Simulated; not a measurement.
# La6In2, PBE: a self-consistent calculation at fixed positions

Program: an electronic-structure code (development build), plane waves with its own PAW datasets. The cell is a known structure type with other elements put in, then strained and with its atoms displaced. It was generated, and needn't be a real material.

## Input

Lengths are in Å, energies in eV and positions fractional. Keys for the starting density, mixing and convergence are left out.

```yaml
crystal:
  lattice:
    - [2.580648, 4.593468, 0.144476]
    - [-2.532816, 4.565852, 0.027925]
    - [0.234733, 0.200466, 10.356706]
  atoms:
    - { symbol: La, position: [0.360747, 0.347614, 0.25633] }
    - { symbol: La, position: [0.654045, 0.695673, 0.757749] }
    - { symbol: In, position: [0.031669, 0.948444, 0.994712] }
    - { symbol: In, position: [0.001548, 0.010623, 0.489503] }
    - { symbol: La, position: [0.358518, 0.295931, 0.585983] }
    - { symbol: La, position: [0.668919, 0.644254, 0.082232] }
    - { symbol: La, position: [0.341119, 0.324112, 0.932708] }
    - { symbol: La, position: [0.706748, 0.629916, 0.433781] }
kpoints:
  mp_grid: { grid: [4, 4, 2], shift: [0.0, 0.5, 0.0] }
magnetization:
  spin_polarized: false
scf:
  occupations: { method: fermi_dirac }
  lower_state_search: "off"
hamiltonian:
  pseudopotentials: { kind: paw }
  xc: pbe
basis:
  ecutwfc: 420
```

## Result

- Free energy: -48694.8512 eV per cell, -6086.8564 eV per atom (its zero depends on the PAW datasets)
- Energy extrapolated to zero smearing: -48694.7185 eV per cell
- Valence electrons: 92
- k-points at the start of the run: 16
- Spin: not polarised

Electrons near each atom are the smooth valence density's integral over a sphere (radii in Å: La 1.40, In 1.40). The spheres may overlap, only waves up to 11 Å⁻¹ are summed, and the values aren't ionic charges.

| Atom | Electrons |
|---|---|
| La 1 | 8.34 |
| La 2 | 8.35 |
| In 3 | 11.68 |
| In 4 | 11.68 |
| La 5 | 8.45 |
| La 6 | 8.45 |
| La 7 | 8.49 |
| La 8 | 8.49 |

Long-wave Fourier components of the smooth valence density, as its integral over the cell times exp(-iG·r), in electrons:

| h k l | d, Å | Re | Im |
|---|---|---|---|
| 0 0 1 | 10.343 | 0.20 | -0.14 |
| 0 0 2 | 5.172 | 23.8 | 1.52 |
| 1 1 0 | 4.577 | 0.78 | 0.91 |
| 1 0 0 | 4.479 | -1.27 | -0.22 |
| 0 1 0 | 4.444 | -0.23 | 1.07 |
| 1 1 1 | 4.245 | 1.97 | -1.23 |
| 1 0 1 | 4.200 | -1.09 | -3.92 |
| 1 1 -1 | 4.128 | -0.19 | 4.82 |
| 0 1 -1 | 4.114 | 0.52 | 1.53 |
| 0 1 1 | 4.052 | -2.30 | 7.00 |
| 1 0 -1 | 4.026 | -0.93 | -1.65 |
| 1 1 2 | 3.494 | 14.9 | 0.81 |
| 1 0 2 | 3.487 | 17.2 | 1.86 |
| 0 0 3 | 3.448 | 0.24 | -0.79 |

This state isn't known to be the ground state.
